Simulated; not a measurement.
# S10Cu4Ge2, a composed functional: a self-consistent calculation at fixed positions

Program: an electronic-structure code (development build), plane waves with its own PAW datasets. The cell is a known structure type with other elements put in, then strained and with its atoms displaced. It was generated, and needn't be a real material.

## Input

Lengths are in Å, energies in eV and positions fractional. Keys for the starting density, mixing and convergence are left out.

```yaml
crystal:
  lattice:
    - [7.707888, 0.113916, -0.117145]
    - [0.097167, 6.770437, 0.106253]
    - [-0.095474, 0.101524, 6.57715]
  atoms:
    - { symbol: S, position: [0.005022, 0.685737, 0.488609] }
    - { symbol: S, position: [0.486108, 0.334629, 0.992943] }
    - { symbol: Cu, position: [0.244827, 0.189611, 0.496835] }
    - { symbol: Cu, position: [0.238703, 0.818034, 0.010073] }
    - { symbol: Cu, position: [0.748597, 0.169259, 0.496412] }
    - { symbol: Cu, position: [0.743334, 0.836384, 0.014886] }
    - { symbol: Ge, position: [0.996068, 0.33849, 0.003919] }
    - { symbol: Ge, position: [0.507395, 0.666234, 0.507811] }
    - { symbol: S, position: [0.22139, 0.167326, 0.136555] }
    - { symbol: S, position: [0.256005, 0.839903, 0.633247] }
    - { symbol: S, position: [0.759114, 0.14915, 0.106636] }
    - { symbol: S, position: [0.729377, 0.847129, 0.613411] }
    - { symbol: S, position: [0.013766, 0.311774, 0.65231] }
    - { symbol: S, position: [0.506032, 0.67497, 0.138754] }
    - { symbol: S, position: [0.00164, 0.638891, 0.119202] }
    - { symbol: S, position: [0.502004, 0.363915, 0.60293] }
kpoints:
  mp_grid: { grid: [3, 3, 3], shift: [0.5, 0.0, 0.0] }
magnetization:
  spin_polarized: false
scf:
  occupations: { method: fermi_dirac }
  lower_state_search: "off"
hamiltonian:
  pseudopotentials: { kind: paw }
  xc: { exchange: r2scan, correlation: pbesol }
basis:
  ecutwfc: 500
```

## Result

- Free energy: -44243.5660 eV per cell, -2765.2229 eV per atom (its zero depends on the PAW datasets)
- Energy extrapolated to zero smearing: -44243.4189 eV per cell
- Valence electrons: 164
- k-points at the start of the run: 14
- Spin: not polarised

Electrons near each atom are the smooth valence density's integral over a sphere (radii in Å: S 1.32, Cu 1.40, Ge 1.40). The spheres may overlap, only waves up to 11 Å⁻¹ are summed, and the values aren't ionic charges.

| Atom | Electrons |
|---|---|
| S 1 | 5.03 |
| S 2 | 4.99 |
| Cu 3 | 18.49 |
| Cu 4 | 18.37 |
| Cu 5 | 18.34 |
| Cu 6 | 18.49 |
| Ge 7 | 13.19 |
| Ge 8 | 13.14 |
| S 9 | 5.35 |
| S 10 | 5.25 |
| S 11 | 5.30 |
| S 12 | 5.34 |
| S 13 | 5.36 |
| S 14 | 5.30 |
| S 15 | 5.42 |
| S 16 | 5.47 |

Long-wave Fourier components of the smooth valence density, as its integral over the cell times exp(-iG·r), in electrons:

| h k l | d, Å | Re | Im |
|---|---|---|---|
| 1 0 0 | 7.703 | 1.38 | 0.12 |
| 0 1 0 | 6.766 | 14.7 | -0.41 |
| 0 0 1 | 6.572 | -0.07 | -3.36 |
| 1 1 0 | 5.160 | 0.01 | -11.0 |
| 1 0 -1 | 5.077 | 16.8 | 1.23 |
| 1 -1 0 | 5.010 | 2.01 | 19.5 |
| 1 0 1 | 4.926 | 18.3 | -1.30 |
| 0 1 1 | 4.791 | 2.24 | 31.0 |
| 0 1 -1 | 4.641 | -1.53 | 33.5 |
| 1 -1 -1 | 4.070 | -11.5 | 0.30 |
| 1 1 1 | 4.066 | -5.57 | 2.21 |
| 1 1 -1 | 4.051 | -7.79 | -1.22 |
| 1 -1 1 | 3.904 | -12.1 | -0.57 |
| 2 0 0 | 3.851 | -34.8 | -7.62 |

This state isn't known to be the ground state.
